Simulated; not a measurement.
# PtCoO2, PBE +U: a self-consistent calculation at fixed positions

Program: an electronic-structure code (development build), plane waves with its own PAW datasets. The cell is a known structure type with other elements put in, then strained and with its atoms displaced. It was generated, and needn't be a real material.

## Input

Lengths are in Å, energies in eV and positions fractional. Keys for the starting density, mixing and convergence are left out.

```yaml
crystal:
  lattice:
    - [1.397755, 2.497368, -0.125863]
    - [-1.391793, 2.493926, -0.086958]
    - [-0.083489, -1.921171, 6.087402]
  atoms:
    - { symbol: Pt, position: [0.058933, 0.963673, 0.017997] }
    - { symbol: Co, position: [0.535493, 0.61449, 0.513078], spin: 3.0 }
    - { symbol: O, position: [0.091414, 0.119083, 0.385179] }
    - { symbol: O, position: [0.892729, 0.926412, 0.645915] }
kpoints:
  mp_grid: { grid: [7, 7, 3], shift: [0.0, 0.0, 0.0] }
magnetization:
  spin_polarized: true
scf:
  occupations: { method: fermi_dirac, width: 0.033 }
hamiltonian:
  pseudopotentials: { kind: paw }
  xc: pbe
  hubbard:
    projectors: all-electron-ortho-atomic
    sites: [{ species: Co, l: d, u_eff: 6.98 }]
basis:
  ecutwfc: 420
```

## Result

- Free energy: -18774.7833 eV per cell, -4693.6958 eV per atom (its zero depends on the PAW datasets)
- Energy extrapolated to zero smearing: -18774.7787 eV per cell
- Valence electrons: 47
- k-points at the start of the run: 74
- Spin: collinear
- Total spin moment of the cell: about 0.2 μB

Electrons near each atom are the smooth valence density's integral over a sphere (radii in Å: Pt 1.40, Co 1.39, O 0.95). The spheres may overlap, only waves up to 11 Å⁻¹ are summed, and the values aren't ionic charges. The spin moments are the program's own, from other spheres that don't overlap.

| Atom | Electrons | Spin moment, μB |
|---|---|---|
| Pt 1 | 16.78 | 0.16 |
| Co 2 | 19.86 | 0.02 |
| O 3 | 5.99 | 0.00 |
| O 4 | 5.90 | 0.00 |

Eigenvalues of the Hubbard occupation matrices (spin up; spin down):

- Co 2 3d: 0.35 0.38 0.98 0.98 0.99; 0.34 0.37 0.97 0.98 0.99

Long-wave Fourier components of the smooth valence density, as its integral over the cell times exp(-iG·r), in electrons:

| h k l | d, Å | Re | Im |
|---|---|---|---|
| 0 0 1 | 5.998 | -7.42 | 0.24 |
| 0 0 2 | 2.999 | 22.3 | -4.35 |
| 1 1 -1 | 2.494 | 4.98 | 8.27 |
| 0 1 0 | 2.405 | 5.94 | 8.28 |
| 1 0 0 | 2.391 | 3.02 | -0.26 |
| 1 0 -1 | 2.389 | 18.0 | -3.77 |
| 0 1 -1 | 2.359 | 15.4 | -3.64 |
| 1 1 0 | 2.348 | 16.8 | -10.1 |
| 1 1 -2 | 2.261 | 8.47 | -7.45 |
| 0 1 1 | 2.124 | 7.79 | -4.97 |
| 1 0 1 | 2.084 | 9.27 | -5.90 |
| 1 0 -2 | 2.080 | -7.03 | -1.42 |
| 0 1 -2 | 2.032 | -6.16 | 7.76 |
| 0 0 3 | 1.999 | 1.36 | -1.20 |

This state isn't known to be the ground state.
